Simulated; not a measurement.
# ZrZn12, r2SCAN: a self-consistent calculation at fixed positions

Program: an electronic-structure code (development build), plane waves with its own PAW datasets. The cell is a known structure type with other elements put in, then strained and with its atoms displaced. It was generated, and needn't be a real material.

## Input

Lengths are in Å, energies in eV and positions fractional. Keys for the starting density, mixing and convergence are left out.

```yaml
crystal:
  lattice:
    - [-0.012103, 0.04141, 5.105485]
    - [4.394804, -4.463703, 2.507161]
    - [4.367538, 4.424334, -2.52778]
  atoms:
    - { symbol: Zr, position: [0.018936, 0.990303, 0.996527] }
    - { symbol: Zn, position: [0.506608, 0.014789, 0.488902] }
    - { symbol: Zn, position: [0.492035, 0.514087, 0.997645] }
    - { symbol: Zn, position: [0.025554, 0.986276, 0.50691] }
    - { symbol: Zn, position: [0.009186, 0.487263, 0.99617] }
    - { symbol: Zn, position: [0.493195, 0.772423, 0.764807] }
    - { symbol: Zn, position: [0.261163, 0.221658, 0.765535] }
    - { symbol: Zn, position: [0.499198, 0.232998, 0.22382] }
    - { symbol: Zn, position: [0.726005, 0.775761, 0.215738] }
    - { symbol: Zn, position: [0.994232, 0.359737, 0.354642] }
    - { symbol: Zn, position: [0.375812, 0.643531, 0.371418] }
    - { symbol: Zn, position: [0.993085, 0.641964, 0.646267] }
    - { symbol: Zn, position: [0.654896, 0.365995, 0.63177] }
kpoints:
  mp_grid: { grid: [4, 3, 3], shift: [0.0, 0.0, 0.0] }
magnetization:
  spin_polarized: false
scf:
  occupations: { method: gaussian, width: 0.0701 }
  lower_state_search: "off"
hamiltonian:
  pseudopotentials: { kind: paw }
  xc: r2scan
basis:
  ecutwfc: 500
```

## Result

- Free energy: -44104.2026 eV per cell, -3392.6310 eV per atom (its zero depends on the PAW datasets)
- Energy extrapolated to zero smearing: -44104.1978 eV per cell
- Valence electrons: 156
- k-points at the start of the run: 19
- Spin: not polarised

Electrons near each atom are the smooth valence density's integral over a sphere (radii in Å: Zr 1.40, Zn 1.40). The spheres may overlap, only waves up to 11 Å⁻¹ are summed, and the values aren't ionic charges.

| Atom | Electrons |
|---|---|
| Zr 1 | 9.77 |
| Zn 2 | 11.52 |
| Zn 3 | 11.51 |
| Zn 4 | 11.55 |
| Zn 5 | 11.53 |
| Zn 6 | 11.45 |
| Zn 7 | 11.43 |
| Zn 8 | 11.39 |
| Zn 9 | 11.40 |
| Zn 10 | 11.30 |
| Zn 11 | 11.36 |
| Zn 12 | 11.33 |
| Zn 13 | 11.36 |

Long-wave Fourier components of the smooth valence density, as its integral over the cell times exp(-iG·r), in electrons:

| h k l | d, Å | Re | Im |
|---|---|---|---|
| 0 1 0 | 6.282 | -11.5 | 1.11 |
| 0 0 1 | 6.226 | -12.1 | 0.84 |
| 0 1 -1 | 4.464 | -12.8 | 1.04 |
| 1 0 0 | 4.463 | -6.83 | -1.83 |
| 1 0 -1 | 4.420 | -6.97 | -4.14 |
| 1 1 0 | 4.402 | -6.57 | -4.44 |
| 1 1 -1 | 4.402 | -9.92 | 0.05 |
| 0 1 1 | 4.381 | -15.7 | 0.41 |
| 1 -1 0 | 3.170 | 6.05 | -1.16 |
| 1 0 1 | 3.149 | 8.32 | 1.94 |
| 0 2 0 | 3.141 | 0.60 | 1.03 |
| 1 -1 -1 | 3.140 | 6.38 | 3.36 |
| 1 2 -1 | 3.120 | 6.72 | -1.27 |
| 1 1 1 | 3.113 | 5.66 | 1.64 |

This state isn't known to be the ground state.
